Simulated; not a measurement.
# Nd8P4, r2SCAN: a self-consistent calculation at fixed positions

Program: an electronic-structure code (development build), plane waves with its own PAW datasets. The cell is a known structure type with other elements put in, at an estimated volume. It was generated, and needn't be a real material.

## Input

Lengths are in Å, energies in eV and positions fractional. Keys for the starting density, mixing and convergence are left out.

```yaml
crystal:
  lattice:
    - [7.885027, 0.0, 0.0]
    - [0.0, 5.033532, 0.0]
    - [0.0, 0.0, 9.4667]
  atoms:
    - { symbol: Nd, position: [0.847, 0.25, 0.077] }
    - { symbol: Nd, position: [0.653, 0.75, 0.577] }
    - { symbol: Nd, position: [0.347, 0.25, 0.423] }
    - { symbol: Nd, position: [0.153, 0.75, 0.923] }
    - { symbol: Nd, position: [0.982, 0.25, 0.676] }
    - { symbol: Nd, position: [0.518, 0.75, 0.176] }
    - { symbol: Nd, position: [0.482, 0.25, 0.824] }
    - { symbol: Nd, position: [0.018, 0.75, 0.324] }
    - { symbol: P, position: [0.248, 0.25, 0.102] }
    - { symbol: P, position: [0.252, 0.75, 0.602] }
    - { symbol: P, position: [0.748, 0.25, 0.398] }
    - { symbol: P, position: [0.752, 0.75, 0.898] }
kpoints:
  mp_grid: { grid: [3, 4, 2], shift: [0.5, 0.0, 0.0] }
magnetization:
  spin_polarized: false
scf:
  occupations: { method: fermi_dirac }
  lower_state_search: standard
hamiltonian:
  pseudopotentials: { kind: paw }
  xc: r2scan
basis:
  ecutwfc: 500
```

## Result

- Free energy: -61784.9940 eV per cell, -5148.7495 eV per atom (its zero depends on the PAW datasets)
- Energy extrapolated to zero smearing: -61783.5554 eV per cell
- Valence electrons: 132
- k-points at the start of the run: 14 (the crystal's symmetry wasn't imposed)
- Spin: not polarised

Electrons near each atom are the smooth valence density's integral over a sphere (radii in Å: Nd 1.40, P 1.39). The spheres may overlap, only waves up to 11 Å⁻¹ are summed, and the values aren't ionic charges.

| Atom | Electrons |
|---|---|
| Nd 1 | 11.52 |
| Nd 2 | 11.52 |
| Nd 3 | 11.52 |
| Nd 4 | 11.52 |
| Nd 5 | 11.47 |
| Nd 6 | 11.47 |
| Nd 7 | 11.47 |
| Nd 8 | 11.47 |
| P 9 | 4.31 |
| P 10 | 4.31 |
| P 11 | 4.31 |
| P 12 | 4.31 |

Long-wave Fourier components of the smooth valence density, as its integral over the cell times exp(-iG·r), in electrons:

| h k l | d, Å | Re | Im |
|---|---|---|---|
| 1 0 1 | 6.059 | 2.93 | 0.00 |
| 1 0 -1 | 6.059 | 2.93 | 0.00 |
| 0 1 0 | 5.034 | 0.03 | 0.00 |
| 0 0 2 | 4.733 | 2.97 | 0.00 |
| 0 1 1 | 4.444 | 8.45 | 0.00 |
| 0 1 -1 | 4.444 | -8.45 | 0.00 |
| 1 0 2 | 4.058 | 15.8 | 0.00 |
| 1 0 -2 | 4.058 | -15.8 | 0.00 |
| 2 0 0 | 3.942 | 10.2 | 0.00 |
| 1 1 1 | 3.872 | 13.9 | 0.00 |
| 1 1 -1 | 3.872 | 13.9 | 0.00 |
| 1 -1 1 | 3.872 | -13.9 | 0.00 |
| 1 -1 -1 | 3.872 | -13.9 | 0.00 |
| 2 0 1 | 3.639 | 7.60 | 0.00 |

This state isn't known to be the ground state.
